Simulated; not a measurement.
# Cd4Te4Zn2, LDA: a self-consistent calculation at fixed positions

Program: an electronic-structure code (development build), plane waves with its own PAW datasets. The cell is a known structure type with other elements put in, then strained and with its atoms displaced. It was generated, and needn't be a real material.

## Input

Lengths are in Å, energies in eV and positions fractional. Keys for the starting density, mixing and convergence are left out.

```yaml
crystal:
  lattice:
    - [-0.298326, 0.03062, 6.592841]
    - [7.290447, 0.134986, -0.332759]
    - [3.923202, 6.780949, -3.430207]
  atoms:
    - { symbol: Cd, position: [0.190216, 0.165032, 0.32028] }
    - { symbol: Cd, position: [0.889771, 0.833867, 0.726101] }
    - { symbol: Cd, position: [0.348315, 0.467811, 0.723103] }
    - { symbol: Cd, position: [0.700924, 0.527078, 0.281129] }
    - { symbol: Te, position: [0.911012, 0.27996, 0.790019] }
    - { symbol: Te, position: [0.105095, 0.692847, 0.208102] }
    - { symbol: Te, position: [0.611032, 0.086873, 0.209004] }
    - { symbol: Te, position: [0.453304, 0.888583, 0.831986] }
    - { symbol: Zn, position: [0.256552, 0.004779, 0.990176] }
    - { symbol: Zn, position: [0.798394, 0.03369, 0.987619] }
kpoints:
  mp_grid: { grid: [3, 3, 3], shift: [0.0, 0.5, 0.0] }
magnetization:
  spin_polarized: false
scf:
  occupations: { method: fermi_dirac }
  lower_state_search: "off"
hamiltonian:
  pseudopotentials: { kind: paw }
  xc: lda
basis:
  ecutwfc: 420
```

## Result

- Free energy: -66269.5306 eV per cell, -6626.9531 eV per atom (its zero depends on the PAW datasets)
- Energy extrapolated to zero smearing: -66269.4595 eV per cell
- Valence electrons: 168
- k-points at the start of the run: 14
- Spin: not polarised

Electrons near each atom are the smooth valence density's integral over a sphere (radii in Å: Cd 1.40, Te 1.40, Zn 1.40). The spheres may overlap, only waves up to 11 Å⁻¹ are summed, and the values aren't ionic charges.

| Atom | Electrons |
|---|---|
| Cd 1 | 18.54 |
| Cd 2 | 18.54 |
| Cd 3 | 18.55 |
| Cd 4 | 18.53 |
| Te 5 | 14.40 |
| Te 6 | 14.13 |
| Te 7 | 14.06 |
| Te 8 | 14.12 |
| Zn 9 | 11.47 |
| Zn 10 | 11.83 |

Long-wave Fourier components of the smooth valence density, as its integral over the cell times exp(-iG·r), in electrons:

| h k l | d, Å | Re | Im |
|---|---|---|---|
| 0 0 1 | 6.725 | 22.6 | 1.83 |
| 0 1 1 | 6.496 | 17.4 | 6.42 |
| 0 1 0 | 6.291 | 19.4 | -2.02 |
| 1 0 0 | 5.933 | 6.09 | 0.46 |
| 1 0 -1 | 5.877 | -4.08 | 1.40 |
| 1 -1 -1 | 5.110 | 14.9 | -2.86 |
| 1 1 0 | 4.667 | -2.28 | 2.39 |
| 1 -1 -2 | 4.104 | -8.44 | -1.06 |
| 1 -1 0 | 4.035 | 9.98 | -2.38 |
| 1 1 1 | 3.895 | -10.9 | 9.92 |
| 0 1 2 | 3.882 | 41.0 | 5.20 |
| 1 1 -1 | 3.776 | 20.7 | -8.71 |
| 0 1 -1 | 3.751 | 34.8 | 1.60 |
| 1 0 1 | 3.724 | -0.78 | 5.59 |

This state isn't known to be the ground state.
